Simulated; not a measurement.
# Ba2B2F8, PBE: a self-consistent calculation at fixed positions

Program: an electronic-structure code (development build), plane waves with its own PAW datasets. The cell is a known structure type with other elements put in, at an estimated volume. It was generated, and needn't be a real material.

## Input

Lengths are in Å, energies in eV and positions fractional. Keys for the starting density, mixing and convergence are left out.

```yaml
crystal:
  lattice:
    - [4.214723, 0.0, 0.0]
    - [2.107362, -7.324172, 0.0]
    - [0.0, 0.0, -5.862016]
  atoms:
    - { symbol: Ba, position: [0.14761, 0.70478, 0.03588] }
    - { symbol: Ba, position: [0.85239, 0.29522, 0.53588] }
    - { symbol: B, position: [0.58712, 0.82576, 0.49636] }
    - { symbol: B, position: [0.41288, 0.17424, 0.99636] }
    - { symbol: F, position: [0.3004, 0.3992, 0.7967] }
    - { symbol: F, position: [0.6996, 0.6008, 0.2967] }
    - { symbol: F, position: [0.3332, 0.3336, 0.2717] }
    - { symbol: F, position: [0.6668, 0.6664, 0.7717] }
    - { symbol: F, position: [0.5284, 0.9432, 0.1755] }
    - { symbol: F, position: [0.4716, 0.0568, 0.6755] }
    - { symbol: F, position: [0.9204, 0.1592, 0.9898] }
    - { symbol: F, position: [0.0796, 0.8408, 0.4898] }
kpoints:
  mp_grid: { grid: [5, 3, 3], shift: [0.5, 0.0, 0.0] }
magnetization:
  spin_polarized: false
scf:
  occupations: { method: fermi_dirac, width: 0.0182 }
  lower_state_search: "off"
hamiltonian:
  pseudopotentials: { kind: paw }
  xc: pbe
total_charge: -1
basis:
  ecutwfc: 420
```

## Result

- Free energy: -18675.4628 eV per cell, -1556.2886 eV per atom (its zero depends on the PAW datasets)
- Energy extrapolated to zero smearing: -18675.4609 eV per cell
- Valence electrons: 83
- k-points at the start of the run: 16
- Spin: not polarised

Electrons near each atom are the smooth valence density's integral over a sphere (radii in Å: Ba 1.40, B 1.15, F 0.96). The spheres may overlap, only waves up to 11 Å⁻¹ are summed, and the values aren't ionic charges.

| Atom | Electrons |
|---|---|
| Ba 1 | 7.37 |
| Ba 2 | 7.37 |
| B 3 | 2.09 |
| B 4 | 2.09 |
| F 5 | 6.70 |
| F 6 | 6.70 |
| F 7 | 6.70 |
| F 8 | 6.70 |
| F 9 | 6.66 |
| F 10 | 6.66 |
| F 11 | 6.63 |
| F 12 | 6.63 |

Long-wave Fourier components of the smooth valence density, as its integral over the cell times exp(-iG·r), in electrons:

| h k l | d, Å | Re | Im |
|---|---|---|---|
| 0 1 0 | 7.324 | 0.12 | 0.00 |
| 0 1 1 | 4.577 | 3.63 | -1.68 |
| 0 1 -1 | 4.577 | -3.63 | -1.68 |
| 1 0 0 | 4.050 | -7.97 | 0.00 |
| 1 1 0 | 4.050 | -7.97 | 0.00 |
| 0 2 0 | 3.662 | -7.95 | 0.00 |
| 1 0 1 | 3.332 | 0.66 | -3.12 |
| 1 0 -1 | 3.332 | -0.66 | -3.12 |
| 1 1 1 | 3.332 | -0.66 | 3.12 |
| 1 1 -1 | 3.332 | 0.66 | 3.12 |
| 1 2 0 | 3.191 | 4.63 | 0.00 |
| 1 -1 0 | 3.191 | 4.63 | 0.00 |
| 0 2 1 | 3.106 | 5.82 | -10.9 |
| 0 2 -1 | 3.106 | -5.82 | -10.9 |

This state isn't known to be the ground state.
